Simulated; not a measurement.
# H6O6Y2, a composed functional: a self-consistent calculation at fixed positions

Program: an electronic-structure code (development build), plane waves with its own PAW datasets. The cell is a crystal's, with a point defect. It was generated, and needn't be a real material.

## Input

Lengths are in Å, energies in eV and positions fractional. Keys for the starting density, mixing and convergence are left out.

```yaml
crystal:
  lattice:
    - [6.265244, 0.088833, -0.089655]
    - [-3.05569, 5.31429, 0.019968]
    - [-0.050749, -0.016248, 3.557413]
  atoms:
    - { symbol: H, position: [0.402843, 0.314215, 0.253352] }
    - { symbol: O, position: [0.071022, 0.382802, 0.738235] }
    - { symbol: O, position: [0.69336, 0.082977, 0.258801] }
    - { symbol: O, position: [0.60579, 0.686479, 0.743002] }
    - { symbol: O, position: [0.917904, 0.603307, 0.233326] }
    - { symbol: O, position: [0.307759, 0.906492, 0.738128] }
    - { symbol: H, position: [0.253183, 0.140393, 0.234036] }
    - { symbol: H, position: [0.120228, 0.25394, 0.736129] }
    - { symbol: H, position: [0.849708, 0.113097, 0.258838] }
    - { symbol: H, position: [0.739325, 0.858364, 0.775104] }
    - { symbol: H, position: [0.879831, 0.737202, 0.244959] }
    - { symbol: O, position: [0.14411, 0.876974, 0.755669] }
    - { symbol: "Y", position: [0.34145, 0.666633, 0.255656] }
    - { symbol: "Y", position: [0.666087, 0.340364, 0.747287] }
kpoints:
  mp_grid: { grid: [4, 4, 5], shift: [0.5, 0.0, 0.0] }
magnetization:
  spin_polarized: false
scf:
  occupations: { method: fermi_dirac }
  lower_state_search: "off"
hamiltonian:
  pseudopotentials: { kind: paw }
  xc: { exchange: { pbe: 0.71, slater: 0.29 }, correlation: lyp }
basis:
  ecutwfc: 420
```

## Result

- Free energy: -11073.5708 eV per cell, -790.9693 eV per atom (its zero depends on the PAW datasets)
- Energy extrapolated to zero smearing: -11073.5074 eV per cell
- Valence electrons: 64
- k-points at the start of the run: 40
- Spin: not polarised

Electrons near each atom are the smooth valence density's integral over a sphere (radii in Å: H 0.66, O 0.95, Y 1.40). The spheres may overlap, only waves up to 11 Å⁻¹ are summed, and the values aren't ionic charges.

| Atom | Electrons |
|---|---|
| H 1 | 0.69 |
| O 2 | 5.83 |
| O 3 | 5.92 |
| O 4 | 5.87 |
| O 5 | 5.87 |
| O 6 | 7.29 |
| H 7 | 0.61 |
| H 8 | 1.04 |
| H 9 | 1.24 |
| H 10 | 1.01 |
| H 11 | 1.08 |
| O 12 | 7.20 |
| Y 13 | 8.94 |
| Y 14 | 8.90 |

Long-wave Fourier components of the smooth valence density, as its integral over the cell times exp(-iG·r), in electrons:

| h k l | d, Å | Re | Im |
|---|---|---|---|
| 1 0 0 | 5.474 | -2.86 | 0.04 |
| 0 1 0 | 5.357 | -4.94 | 7.62 |
| 1 -1 0 | 5.340 | -13.4 | -1.93 |
| 0 0 1 | 3.556 | -0.78 | 7.97 |
| 1 1 0 | 3.141 | 5.56 | -5.43 |
| 2 -1 0 | 3.131 | 0.23 | -2.17 |
| 1 -2 0 | 3.065 | -3.68 | -5.24 |
| 1 0 -1 | 3.023 | -2.98 | 0.54 |
| 1 -1 -1 | 2.988 | -6.62 | -3.97 |
| 0 1 -1 | 2.975 | -2.18 | -0.51 |
| 0 1 1 | 2.951 | 1.68 | 1.30 |
| 1 0 1 | 2.943 | 4.44 | 0.08 |
| 1 -1 1 | 2.933 | 7.33 | 1.73 |
| 2 0 0 | 2.737 | -6.24 | -6.67 |

This state isn't known to be the ground state.
